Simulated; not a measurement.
# K2H2F4, HSE06: a self-consistent calculation at fixed positions

Program: an electronic-structure code (development build), plane waves with its own PAW datasets. The cell is strained, with displaced atoms. It was generated, and needn't be a real material.

## Input

Lengths are in Å, energies in eV and positions fractional. Keys for the starting density, mixing and convergence are left out.

```yaml
crystal:
  lattice:
    - [-2.87808, 2.84193, 3.519365]
    - [2.884326, -2.65758, 3.371075]
    - [2.918529, 2.698028, -3.365875]
  atoms:
    - { symbol: K, position: [0.238634, 0.238355, 0.002432] }
    - { symbol: K, position: [0.755073, 0.7462, 0.006853] }
    - { symbol: H, position: [0.497572, 0.992457, 0.502362] }
    - { symbol: H, position: [0.995224, 0.489144, 0.489077] }
    - { symbol: F, position: [0.6342, 0.146575, 0.77617] }
    - { symbol: F, position: [0.140353, 0.368833, 0.501393] }
    - { symbol: F, position: [0.357381, 0.883047, 0.214023] }
    - { symbol: F, position: [0.865424, 0.647352, 0.498336] }
kpoints:
  mp_grid: { grid: [2, 2, 3], shift: [0, 0, 0] }
magnetization:
  spin_polarized: false
scf:
  occupations: { method: fermi_dirac, width: 0.0945 }
hamiltonian:
  pseudopotentials: { kind: paw }
  xc: hse06
basis:
  ecutwfc: 420
```

## Result

The hybrid ran on the mesh above. Its free energy and density were then corrected to a 4×4×5 mesh, by adding the change that a PBE run showed between the two meshes.

- Free energy: -6348.7747 eV per cell, -793.5968 eV per atom (its zero depends on the PAW datasets)
- Valence electrons: 48
- k-points at the start of the run: 8
- Spin: not polarised

Electrons near each atom are the smooth valence density's integral over a sphere (radii in Å: K 1.40, H 0.66, F 0.96). The spheres may overlap, only waves up to 11 Å⁻¹ are summed, and the values aren't ionic charges.

| Atom | Electrons |
|---|---|
| K 1 | 7.84 |
| K 2 | 7.83 |
| H 3 | 0.91 |
| H 4 | 1.04 |
| F 5 | 6.81 |
| F 6 | 6.84 |
| F 7 | 6.80 |
| F 8 | 6.81 |

Long-wave Fourier components of the smooth valence density, as its integral over the cell times exp(-iG·r), in electrons:

| h k l | d, Å | Re | Im |
|---|---|---|---|
| 0 1 0 | 4.439 | 0.76 | -0.36 |
| 1 0 -1 | 4.434 | 0.07 | 0.15 |
| 1 0 0 | 4.432 | 0.75 | -0.35 |
| 0 1 -1 | 4.202 | 0.73 | 0.49 |
| 0 0 1 | 4.033 | 1.29 | -0.34 |
| 1 -1 0 | 3.976 | 1.02 | -1.76 |
| 1 1 -1 | 3.441 | 13.4 | -3.03 |
| 1 -1 -1 | 2.901 | 7.31 | -0.22 |
| 1 -1 1 | 2.767 | 5.84 | -0.96 |
| 1 1 0 | 2.672 | -18.8 | -0.04 |
| 2 0 -1 | 2.653 | -18.5 | -0.91 |
| 1 1 -2 | 2.567 | -16.8 | -0.70 |
| 0 2 -1 | 2.554 | -17.1 | 0.83 |
| 0 1 1 | 2.441 | 14.9 | -0.79 |

This state isn't known to be the ground state.
